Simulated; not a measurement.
# Co2O6Pb2, PBE +U: a self-consistent calculation at fixed positions

Program: an electronic-structure code (development build), plane waves with its own PAW datasets. The cell is a known structure type with other elements put in, at an estimated volume. It was generated, and needn't be a real material.

## Input

Lengths are in Å, energies in eV and positions fractional. Keys for the starting density, mixing and convergence are left out.

```yaml
crystal:
  lattice:
    - [0.0, 3.76942586, 3.76942586]
    - [3.76942586, 0.0, 3.76942586]
    - [3.76942586, 3.76942586, 0.0]
  atoms:
    - { symbol: Co, position: [0.0, 0.0, 0.0], spin: 5.0 }
    - { symbol: Co, position: [0.5, 0.5, 0.5], spin: 5.0 }
    - { symbol: O, position: [0.75, 0.25, 0.25] }
    - { symbol: O, position: [0.25, 0.75, 0.75] }
    - { symbol: O, position: [0.25, 0.75, 0.25] }
    - { symbol: O, position: [0.75, 0.25, 0.75] }
    - { symbol: O, position: [0.25, 0.25, 0.75] }
    - { symbol: O, position: [0.75, 0.75, 0.25] }
    - { symbol: Pb, position: [0.25, 0.25, 0.25] }
    - { symbol: Pb, position: [0.75, 0.75, 0.75] }
kpoints:
  mp_grid: { grid: [4, 4, 4], shift: [0.0, 0.0, 0.0] }
magnetization:
  spin_polarized: true
scf:
  occupations: { method: fermi_dirac, width: 0.0674 }
hamiltonian:
  pseudopotentials: { kind: paw }
  xc: pbe
  hubbard:
    projectors: all-electron-ortho-atomic
    sites: [{ species: Co, l: d, u_eff: 6.5 }]
basis:
  ecutwfc: 420
```

## Result

- Free energy: -37455.6963 eV per cell, -3745.5696 eV per atom (its zero depends on the PAW datasets)
- Energy extrapolated to zero smearing: -37455.6578 eV per cell
- Valence electrons: 98
- k-points at the start of the run: 36 (the crystal's symmetry wasn't imposed)
- Spin: collinear
- Total spin moment of the cell: about 3.5 μB

Electrons near each atom are the smooth valence density's integral over a sphere (radii in Å: Co 1.39, O 0.95, Pb 1.40). The spheres may overlap, only waves up to 11 Å⁻¹ are summed, and the values aren't ionic charges. The spin moments are the program's own, from other spheres that don't overlap.

| Atom | Electrons | Spin moment, μB |
|---|---|---|
| Co 1 | 18.00 | 2.00 |
| Co 2 | 18.00 | 2.00 |
| O 3 | 5.66 | -0.12 |
| O 4 | 5.66 | -0.12 |
| O 5 | 5.66 | -0.12 |
| O 6 | 5.66 | -0.12 |
| O 7 | 5.66 | -0.12 |
| O 8 | 5.66 | -0.12 |
| Pb 9 | 11.78 | -0.01 |
| Pb 10 | 11.78 | -0.01 |

Long-wave Fourier components of the smooth valence density, as the integral over the cell of the density times exp(-iG·r), in electrons:

| h k l | d, Å | Re | Im |
|---|---|---|---|
| 1 0 0 | 4.353 | 0.02 | 0.00 |
| 1 1 1 | 4.353 | -0.02 | 0.00 |
| 0 1 1 | 3.769 | 19.2 | 0.00 |
| 1 0 1 | 3.769 | 19.2 | 0.00 |
| 1 1 0 | 3.769 | 19.2 | 0.00 |
| 1 2 1 | 2.665 | 28.1 | 0.00 |
| 2 1 1 | 2.665 | 28.1 | 0.00 |
| 0 1 -1 | 2.665 | 28.0 | 0.00 |
| 1 0 -1 | 2.665 | 28.1 | 0.00 |
| 1 1 2 | 2.665 | 28.1 | 0.00 |
| 1 -1 0 | 2.665 | 28.1 | 0.00 |
| 1 0 2 | 2.273 | -0.04 | 0.00 |
| 1 1 -1 | 2.273 | 0.04 | 0.00 |
| 1 2 0 | 2.273 | -0.04 | 0.00 |

This state isn't known to be the ground state.
